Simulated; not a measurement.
# C4S8, PBE: a self-consistent calculation at fixed positions

Program: an electronic-structure code (development build), plane waves with its own PAW datasets. The cell is a slab in vacuum. It was generated, and needn't be a real material.

## Input

Lengths are in Å, energies in eV and positions fractional. Keys for the starting density, mixing and convergence are left out.

```yaml
crystal:
  lattice:
    - [4.070899, 0.0, 0.0]
    - [0.494883, 4.046914, 0.0]
    - [0.0, 0.0, 29.190508]
  atoms:
    - { symbol: C, position: [0.013361, 0.005173, 0.165603] }
    - { symbol: C, position: [0.04284, 0.032184, 0.447467] }
    - { symbol: C, position: [0.472734, 0.512576, 0.018632] }
    - { symbol: C, position: [0.518342, 0.528175, 0.302921] }
    - { symbol: S, position: [0.206856, 0.790829, 0.128324] }
    - { symbol: S, position: [0.241422, 0.781222, 0.413767] }
    - { symbol: S, position: [0.300183, 0.720015, 0.271834] }
    - { symbol: S, position: [0.30041, 0.725167, 0.553282] }
    - { symbol: S, position: [0.78348, 0.217634, 0.192514] }
    - { symbol: S, position: [0.779522, 0.210356, 0.485149] }
    - { symbol: S, position: [0.698346, 0.26331, 0.053526] }
    - { symbol: S, position: [0.754334, 0.314539, 0.340673] }
kpoints:
  mp_grid: { grid: [5, 5, 1], shift: [0.0, 0.5, 0.0] }
magnetization:
  spin_polarized: false
scf:
  occupations: { method: fermi_dirac }
  lower_state_search: "off"
hamiltonian:
  pseudopotentials: { kind: paw }
  xc: pbe
basis:
  ecutwfc: 420
```

## Result

- Free energy: -8209.1358 eV per cell, -684.0946 eV per atom (its zero depends on the PAW datasets)
- Energy extrapolated to zero smearing: -8209.0248 eV per cell
- Valence electrons: 64
- k-points at the start of the run: 13
- Spin: not polarised

Electrons near each atom are the smooth valence density's integral over a sphere (radii in Å: C 1.06, S 1.32). The spheres may overlap, only waves up to 11 Å⁻¹ are summed, and the values aren't ionic charges.

| Atom | Electrons |
|---|---|
| C 1 | 4.60 |
| C 2 | 4.12 |
| C 3 | 3.47 |
| C 4 | 4.42 |
| S 5 | 5.73 |
| S 6 | 5.64 |
| S 7 | 5.98 |
| S 8 | 4.72 |
| S 9 | 6.00 |
| S 10 | 5.44 |
| S 11 | 5.48 |
| S 12 | 5.53 |

Long-wave Fourier components of the smooth valence density, as its integral over the cell times exp(-iG·r), in electrons:

| h k l | d, Å | Re | Im |
|---|---|---|---|
| 0 0 1 | 29.191 | -7.92 | -33.2 |
| 0 0 2 | 14.595 | 6.80 | -3.29 |
| 0 0 3 | 9.730 | -5.43 | -6.23 |
| 0 0 4 | 7.298 | 3.81 | -3.51 |
| 0 0 5 | 5.838 | -1.39 | -0.22 |
| 0 0 6 | 4.865 | 5.69 | 0.82 |
| 0 0 7 | 4.170 | 8.99 | -10.1 |
| 0 1 0 | 4.047 | 0.33 | 0.42 |
| 1 0 0 | 4.041 | -0.71 | -1.03 |
| 0 1 1 | 4.009 | -3.27 | -3.72 |
| 0 1 -1 | 4.009 | -1.88 | -2.92 |
| 1 0 1 | 4.003 | -1.80 | 2.45 |
| 1 0 -1 | 4.003 | -3.86 | 4.21 |
| 0 1 2 | 3.900 | 2.15 | -5.16 |

This state isn't known to be the ground state.
